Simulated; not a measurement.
# CrP, PBE +U: a self-consistent calculation at fixed positions

Program: an electronic-structure code (development build), plane waves with its own PAW datasets. The cell is a known structure type with other elements put in, at an estimated volume. It was generated, and needn't be a real material.

## Input

Lengths are in Å, energies in eV and positions fractional. Keys for the starting density, mixing and convergence are left out.

```yaml
crystal:
  lattice:
    - [0.0, 2.44995016, 2.44995016]
    - [2.44995016, 0.0, 2.44995016]
    - [2.44995016, 2.44995016, 0.0]
  atoms:
    - { symbol: Cr, position: [0.0, 0.0, 0.0], spin: 3.0 }
    - { symbol: P, position: [0.5, 0.5, 0.5] }
kpoints:
  mp_grid: { grid: [6, 6, 6], shift: [0.0, 0.0, 0.0] }
magnetization:
  spin_polarized: true
scf:
  occupations: { method: fermi_dirac, width: 0.0308 }
hamiltonian:
  pseudopotentials: { kind: paw }
  xc: pbe
  hubbard:
    projectors: all-electron-ortho-atomic
    sites: [{ species: Cr, l: d, u_eff: 4.84 }]
basis:
  ecutwfc: 420
```

## Result

- Free energy: -4130.8578 eV per cell, -2065.4289 eV per atom (its zero depends on the PAW datasets)
- Energy extrapolated to zero smearing: -4130.8558 eV per cell
- Valence electrons: 19
- k-points at the start of the run: 16
- Spin: collinear
- Total spin moment of the cell: about 3.1 μB

Electrons near each atom are the smooth valence density's integral over a sphere (radii in Å: Cr 1.40, P 1.39). The spheres may overlap, only waves up to 11 Å⁻¹ are summed, and the values aren't ionic charges. The spin moments are the program's own, from other spheres that don't overlap.

| Atom | Electrons | Spin moment, μB |
|---|---|---|
| Cr 1 | 13.47 | 3.21 |
| P 2 | 4.84 | -0.38 |

Eigenvalues of the Hubbard occupation matrices (spin up; spin down):

- Cr 1 3d: 0.68 0.68 0.98 0.98 0.98; 0.06 0.06 0.06 0.23 0.23

Long-wave Fourier components of the smooth valence density, as the integral over the cell of the density times exp(-iG·r), in electrons:

| h k l | d, Å | Re | Im |
|---|---|---|---|
| 0 1 0 | 2.829 | 7.44 | 0.00 |
| 1 0 0 | 2.829 | 7.44 | 0.00 |
| 1 1 1 | 2.829 | 7.44 | 0.00 |
| 0 0 1 | 2.829 | 7.44 | 0.00 |
| 0 1 1 | 2.450 | 9.08 | 0.00 |
| 1 0 1 | 2.450 | 9.08 | 0.00 |
| 1 1 0 | 2.450 | 9.08 | 0.00 |
| 1 1 2 | 1.732 | 5.60 | 0.00 |
| 1 2 1 | 1.732 | 5.60 | 0.00 |
| 1 -1 0 | 1.732 | 5.60 | 0.00 |
| 2 1 1 | 1.732 | 5.60 | 0.00 |
| 0 1 -1 | 1.732 | 5.60 | 0.00 |
| 1 0 -1 | 1.732 | 5.60 | 0.00 |
| 0 1 2 | 1.477 | 4.63 | 0.00 |

This state isn't known to be the ground state.
